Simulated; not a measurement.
# BiCs2W, a composed functional: a self-consistent calculation at fixed positions

Program: an electronic-structure code (development build), plane waves with its own PAW datasets. The cell is a known structure type with other elements put in, at an estimated volume. It was generated, and needn't be a real material.

## Input

Lengths are in Å, energies in eV and positions fractional. Keys for the starting density, mixing and convergence are left out.

```yaml
crystal:
  lattice:
    - [1.29711089, -4.47929401, 0.0]
    - [1.29711089, -2.05183776, -3.98171213]
    - [8.38264981, 0.0, 0.0]
  atoms:
    - { symbol: Bi, position: [0.5, 0.5, 0.5] }
    - { symbol: Cs, position: [0.75, 0.75, 0.75] }
    - { symbol: Cs, position: [0.25, 0.25, 0.25] }
    - { symbol: W, position: [0.0, 0.0, 0.0] }
kpoints:
  mp_grid: { grid: [5, 5, 3], shift: [0.5, 0.5, 0.5] }
magnetization:
  spin_polarized: false
scf:
  occupations: { method: fermi_dirac }
  lower_state_search: "off"
hamiltonian:
  pseudopotentials: { kind: paw }
  xc: { exchange: { rpbe: 0.11, pbe: 0.89 }, correlation: lyp }
basis:
  ecutwfc: 420
```

## Result

- Free energy: -34081.1704 eV per cell, -8520.2926 eV per atom (its zero depends on the PAW datasets)
- Energy extrapolated to zero smearing: -34081.0053 eV per cell
- Valence electrons: 47
- k-points at the start of the run: 24
- Spin: not polarised

Electrons near each atom are the smooth valence density's integral over a sphere (radii in Å: Bi 1.40, Cs 1.40, W 1.40). The spheres may overlap, only waves up to 11 Å⁻¹ are summed, and the values aren't ionic charges.

| Atom | Electrons |
|---|---|
| Bi 1 | 12.93 |
| Cs 2 | 6.76 |
| Cs 3 | 6.76 |
| W 4 | 12.03 |

Long-wave Fourier components of the smooth valence density, as its integral over the cell times exp(-iG·r), in electrons:

| h k l | d, Å | Re | Im |
|---|---|---|---|
| 0 0 1 | 7.939 | -0.90 | 0.00 |
| 1 1 1 | 3.982 | -0.75 | 0.00 |
| 1 0 0 | 3.982 | -0.75 | 0.00 |
| 0 1 0 | 3.982 | -0.75 | 0.00 |
| 0 0 2 | 3.969 | 10.4 | 0.00 |
| 0 1 1 | 3.825 | 10.2 | 0.00 |
| 1 0 1 | 3.825 | 10.2 | 0.00 |
| 1 1 0 | 3.825 | 10.2 | 0.00 |
| 1 1 2 | 3.342 | 24.2 | 0.00 |
| 1 0 -1 | 3.342 | 24.2 | 0.00 |
| 0 1 -1 | 3.342 | 24.2 | 0.00 |
| 0 1 2 | 3.080 | -0.61 | 0.00 |
| 1 0 2 | 3.080 | -0.61 | 0.00 |
| 1 1 -1 | 3.080 | -0.62 | 0.00 |

This state isn't known to be the ground state.
